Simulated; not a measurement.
# KP3Ir4, PBE: a self-consistent calculation at fixed positions

Program: an electronic-structure code (development build), plane waves with its own PAW datasets. The cell is a known structure type with other elements put in, then strained and with its atoms displaced. It was generated, and needn't be a real material.

## Input

Lengths are in Å, energies in eV and positions fractional. Keys for the starting density, mixing and convergence are left out.

```yaml
crystal:
  lattice:
    - [3.955015, 0.002515, -0.000837]
    - [0.002515, 3.950389, -0.011729]
    - [-0.002117, -0.029666, 10.05564]
  atoms:
    - { symbol: K, position: [0.048746, 0.063726, 0.489012] }
    - { symbol: P, position: [0.554652, 0.544646, 0.316588] }
    - { symbol: P, position: [0.493524, 0.506974, 0.725515] }
    - { symbol: P, position: [0.068441, 0.022707, 0.999246] }
    - { symbol: Ir, position: [0.956605, 0.531845, 0.147059] }
    - { symbol: Ir, position: [0.524191, 0.037437, 0.167936] }
    - { symbol: Ir, position: [0.020716, 0.452845, 0.844157] }
    - { symbol: Ir, position: [0.436789, 0.024037, 0.827978] }
kpoints:
  mp_grid: { grid: [5, 5, 2], shift: [0.0, 0.0, 0.5] }
magnetization:
  spin_polarized: false
scf:
  occupations: { method: cold, width: 0.0487 }
  lower_state_search: "off"
hamiltonian:
  pseudopotentials: { kind: paw }
  xc: pbe
basis:
  ecutwfc: 420
```

## Result

- Free energy: -51546.6815 eV per cell, -6443.3352 eV per atom (its zero depends on the PAW datasets)
- Energy extrapolated to zero smearing: -51546.6808 eV per cell
- Valence electrons: 92
- k-points at the start of the run: 25
- Spin: not polarised

Electrons near each atom are the smooth valence density's integral over a sphere (radii in Å: K 1.40, P 1.39, Ir 1.40). The spheres may overlap, only waves up to 11 Å⁻¹ are summed, and the values aren't ionic charges.

| Atom | Electrons |
|---|---|
| K 1 | 7.84 |
| P 2 | 4.65 |
| P 3 | 5.47 |
| P 4 | 5.19 |
| Ir 5 | 16.04 |
| Ir 6 | 16.00 |
| Ir 7 | 16.39 |
| Ir 8 | 16.52 |

Long-wave Fourier components of the smooth valence density, as its integral over the cell times exp(-iG·r), in electrons:

| h k l | d, Å | Re | Im |
|---|---|---|---|
| 0 0 1 | 10.056 | 27.9 | 0.48 |
| 0 0 2 | 5.028 | -19.3 | 1.61 |
| 1 0 0 | 3.955 | 3.47 | -3.42 |
| 0 1 0 | 3.950 | 3.24 | -7.83 |
| 0 1 -1 | 3.684 | -7.99 | -0.57 |
| 1 0 -1 | 3.681 | -9.68 | -0.23 |
| 1 0 1 | 3.680 | 10.6 | 0.71 |
| 0 1 1 | 3.669 | 0.60 | -1.52 |
| 0 0 3 | 3.352 | -42.9 | -4.97 |
| 0 1 -2 | 3.115 | 1.23 | -0.39 |
| 1 0 -2 | 3.109 | 5.02 | -2.15 |
| 1 0 2 | 3.108 | 21.7 | -0.69 |
| 0 1 2 | 3.097 | 9.00 | 0.44 |
| 1 1 0 | 2.797 | -28.3 | -5.81 |

This state isn't known to be the ground state.
